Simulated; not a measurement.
# O2S2La2Cu2, LDA: a self-consistent calculation at fixed positions

Program: an electronic-structure code (development build), plane waves with its own PAW datasets. The cell is strained, with displaced atoms. It was generated, and needn't be a real material.

## Input

Lengths are in Å, energies in eV and positions fractional. Keys for the starting density, mixing and convergence are left out.

```yaml
crystal:
  lattice:
    - [4.282756, -0.15386, 0.044466]
    - [-0.15386, 4.113905, -0.051444]
    - [0.094773, -0.109645, 8.484951]
  atoms:
    - { symbol: O, position: [0.242003, 0.752941, 0.008035] }
    - { symbol: O, position: [0.731686, 0.255754, 0.00728] }
    - { symbol: S, position: [0.300097, 0.239538, 0.671135] }
    - { symbol: S, position: [0.746889, 0.750847, 0.340406] }
    - { symbol: La, position: [0.246122, 0.249519, 0.144957] }
    - { symbol: La, position: [0.746273, 0.769409, 0.859929] }
    - { symbol: Cu, position: [0.255998, 0.762271, 0.497175] }
    - { symbol: Cu, position: [0.751546, 0.235092, 0.502046] }
kpoints:
  mp_grid: { grid: [4, 5, 2], shift: [0.0, 0.0, 0.5] }
magnetization:
  spin_polarized: false
scf:
  occupations: { method: fermi_dirac }
  lower_state_search: "off"
hamiltonian:
  pseudopotentials: { kind: paw }
  xc: lda
basis:
  ecutwfc: 420
```

## Result

- Free energy: -28123.7955 eV per cell, -3515.4744 eV per atom (its zero depends on the PAW datasets)
- Energy extrapolated to zero smearing: -28123.7954 eV per cell
- Valence electrons: 84
- k-points at the start of the run: 20
- Spin: not polarised

Electrons near each atom are the smooth valence density's integral over a sphere (radii in Å: O 0.95, S 1.32, La 1.40, Cu 1.40). The spheres may overlap, only waves up to 11 Å⁻¹ are summed, and the values aren't ionic charges.

| Atom | Electrons |
|---|---|
| O 1 | 5.64 |
| O 2 | 5.65 |
| S 3 | 5.28 |
| S 4 | 5.29 |
| La 5 | 8.24 |
| La 6 | 8.19 |
| Cu 7 | 18.38 |
| Cu 8 | 18.43 |

Long-wave Fourier components of the smooth valence density, as the integral over the cell of the density times exp(-iG·r), in electrons:

| h k l | d, Å | Re | Im |
|---|---|---|---|
| 0 0 1 | 8.482 | -18.6 | -0.64 |
| 1 0 0 | 4.273 | -2.15 | 0.16 |
| 0 0 2 | 4.241 | 36.8 | -0.52 |
| 0 1 0 | 4.105 | 3.73 | -0.03 |
| 1 0 1 | 3.848 | -2.45 | -1.38 |
| 1 0 -1 | 3.786 | 3.78 | 0.92 |
| 0 1 -1 | 3.731 | -0.63 | -0.84 |
| 0 1 1 | 3.660 | -4.26 | 0.55 |
| 1 -1 0 | 3.074 | -24.9 | -0.34 |
| 1 0 2 | 3.041 | -12.0 | 0.96 |
| 0 1 -2 | 2.986 | 15.3 | 0.24 |
| 1 0 -2 | 2.980 | 11.1 | 0.07 |
| 1 -1 1 | 2.921 | 22.6 | -0.77 |
| 0 1 2 | 2.914 | -10.4 | 0.91 |

This state isn't known to be the ground state.
